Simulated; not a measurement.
# ZnF6Sn, RPBE: a self-consistent calculation at fixed positions

Program: an electronic-structure code (development build), plane waves with its own PAW datasets. The cell is strained, with displaced atoms. It was generated, and needn't be a real material.

## Input

Lengths are in Å, energies in eV and positions fractional. Keys for the starting density, mixing and convergence are left out.

```yaml
crystal:
  lattice:
    - [5.1638, -0.009047, 0.004855]
    - [-2.589735, 4.475249, -0.007095]
    - [-2.58023, 1.490012, 4.537941]
  atoms:
    - { symbol: Zn, position: [0.554147, 0.477189, 0.508834] }
    - { symbol: F, position: [0.392494, 0.942665, 0.242893] }
    - { symbol: F, position: [0.044989, 0.186612, 0.288337] }
    - { symbol: F, position: [0.780736, 0.585166, 0.226173] }
    - { symbol: F, position: [0.599406, 0.033121, 0.761567] }
    - { symbol: F, position: [0.046824, 0.786133, 0.801] }
    - { symbol: F, position: [0.174856, 0.359662, 0.721578] }
    - { symbol: Sn, position: [0.977655, 0.960837, 0.00863] }
kpoints:
  mp_grid: { grid: [4, 4, 4], shift: [0.0, 0.0, 0.0] }
magnetization:
  spin_polarized: false
scf:
  occupations: { method: gaussian, width: 0.2101 }
  lower_state_search: "off"
hamiltonian:
  pseudopotentials: { kind: paw }
  xc: rpbe
basis:
  ecutwfc: 420
```

## Result

- Free energy: -14219.6977 eV per cell, -1777.4622 eV per atom (its zero depends on the PAW datasets)
- Energy extrapolated to zero smearing: -14219.6977 eV per cell
- Valence electrons: 68
- k-points at the start of the run: 36
- Spin: not polarised

Electrons near each atom are the smooth valence density's integral over a sphere (radii in Å: Zn 1.40, F 0.96, Sn 1.40). The spheres may overlap, only waves up to 11 Å⁻¹ are summed, and the values aren't ionic charges.

| Atom | Electrons |
|---|---|
| Zn 1 | 10.67 |
| F 2 | 6.75 |
| F 3 | 6.68 |
| F 4 | 6.85 |
| F 5 | 6.78 |
| F 6 | 6.72 |
| F 7 | 6.71 |
| Sn 8 | 13.34 |

Long-wave Fourier components of the smooth valence density, as the integral over the cell of the density times exp(-iG·r), in electrons:

| h k l | d, Å | Re | Im |
|---|---|---|---|
| 0 0 1 | 4.542 | 1.64 | -0.20 |
| 1 -1 -1 | 4.251 | 4.68 | 2.08 |
| 0 1 0 | 4.250 | 6.77 | 0.61 |
| 1 0 0 | 4.244 | 7.09 | 1.19 |
| 1 -1 0 | 3.747 | 13.8 | -6.11 |
| 0 1 1 | 3.734 | 18.6 | 7.60 |
| 1 0 -1 | 3.733 | 13.5 | -0.28 |
| 0 1 -1 | 2.712 | 15.2 | 7.08 |
| 1 0 1 | 2.709 | 17.6 | 0.20 |
| 1 -1 -2 | 2.708 | 17.1 | -2.39 |
| 1 -2 -1 | 2.585 | 3.23 | -3.57 |
| 2 -1 -1 | 2.582 | -5.01 | -1.11 |
| 1 1 0 | 2.577 | 3.04 | -2.71 |
| 1 -1 1 | 2.331 | -5.26 | -3.58 |

This state isn't known to be the ground state.
